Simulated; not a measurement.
# P4Nb4Zr4, a composed functional: a self-consistent calculation at fixed positions

Program: an electronic-structure code (development build), plane waves with its own PAW datasets. The cell is strained, with displaced atoms. It was generated, and needn't be a real material.

## Input

Lengths are in Å, energies in eV and positions fractional. Keys for the starting density, mixing and convergence are left out.

```yaml
crystal:
  lattice:
    - [6.997831, -0.089527, -0.002368]
    - [-0.046422, 3.648255, 0.023467]
    - [-0.002867, 0.054793, 8.476094]
  atoms:
    - { symbol: P, position: [0.264559, 0.262546, 0.638751] }
    - { symbol: P, position: [0.271673, 0.759406, 0.165994] }
    - { symbol: P, position: [0.752499, 0.215135, 0.851195] }
    - { symbol: P, position: [0.751367, 0.774738, 0.35266] }
    - { symbol: Nb, position: [0.129708, 0.284873, 0.936809] }
    - { symbol: Nb, position: [0.367701, 0.766637, 0.451086] }
    - { symbol: Nb, position: [0.639693, 0.289517, 0.544058] }
    - { symbol: Nb, position: [0.875515, 0.671144, 0.049435] }
    - { symbol: Zr, position: [0.022328, 0.26968, 0.324006] }
    - { symbol: Zr, position: [0.471201, 0.78175, 0.838974] }
    - { symbol: Zr, position: [0.527194, 0.278589, 0.170995] }
    - { symbol: Zr, position: [0.982003, 0.743877, 0.67428] }
kpoints:
  mp_grid: { grid: [3, 5, 2], shift: [0.0, 0.5, 0.0] }
magnetization:
  spin_polarized: false
scf:
  occupations: { method: cold, width: 0.0346 }
  lower_state_search: "off"
hamiltonian:
  pseudopotentials: { kind: paw }
  xc:
    exchange: { pbe: { weight: 1.0, kappa: 1.02, mu: 0.2321 } }
    correlation: { pbe: { weight: 1.0, beta: 0.0627 } }
basis:
  ecutwfc: 420
```

## Result

- Free energy: -38094.3288 eV per cell, -3174.5274 eV per atom (its zero depends on the PAW datasets)
- Energy extrapolated to zero smearing: -38094.3292 eV per cell
- Valence electrons: 120
- k-points at the start of the run: 16
- Spin: not polarised

Electrons near each atom are the smooth valence density's integral over a sphere (radii in Å: P 1.39, Nb 1.40, Zr 1.40). The spheres may overlap, only waves up to 11 Å⁻¹ are summed, and the values aren't ionic charges.

| Atom | Electrons |
|---|---|
| P 1 | 4.90 |
| P 2 | 4.87 |
| P 3 | 4.87 |
| P 4 | 4.89 |
| Nb 5 | 11.49 |
| Nb 6 | 11.56 |
| Nb 7 | 11.48 |
| Nb 8 | 11.55 |
| Zr 9 | 10.08 |
| Zr 10 | 10.05 |
| Zr 11 | 10.14 |
| Zr 12 | 10.06 |

Long-wave Fourier components of the smooth valence density, as its integral over the cell times exp(-iG·r), in electrons:

| h k l | d, Å | Re | Im |
|---|---|---|---|
| 0 0 1 | 8.476 | -0.04 | -0.19 |
| 1 0 0 | 6.996 | 0.26 | -0.24 |
| 1 0 -1 | 5.397 | 8.03 | -1.23 |
| 1 0 1 | 5.394 | 10.1 | 1.41 |
| 0 0 2 | 4.238 | 7.97 | 2.28 |
| 0 1 0 | 3.647 | -7.10 | -0.55 |
| 1 0 -2 | 3.625 | -10.2 | 0.96 |
| 1 0 2 | 3.624 | 7.17 | 1.47 |
| 2 0 0 | 3.498 | 14.7 | 1.11 |
| 0 1 1 | 3.366 | -10.0 | 1.87 |
| 0 1 -1 | 3.335 | 3.80 | -2.71 |
| 1 -1 0 | 3.268 | -5.89 | -2.09 |
| 2 0 -1 | 3.234 | -0.48 | 0.97 |
| 2 0 1 | 3.233 | 5.26 | 0.20 |

This state isn't known to be the ground state.
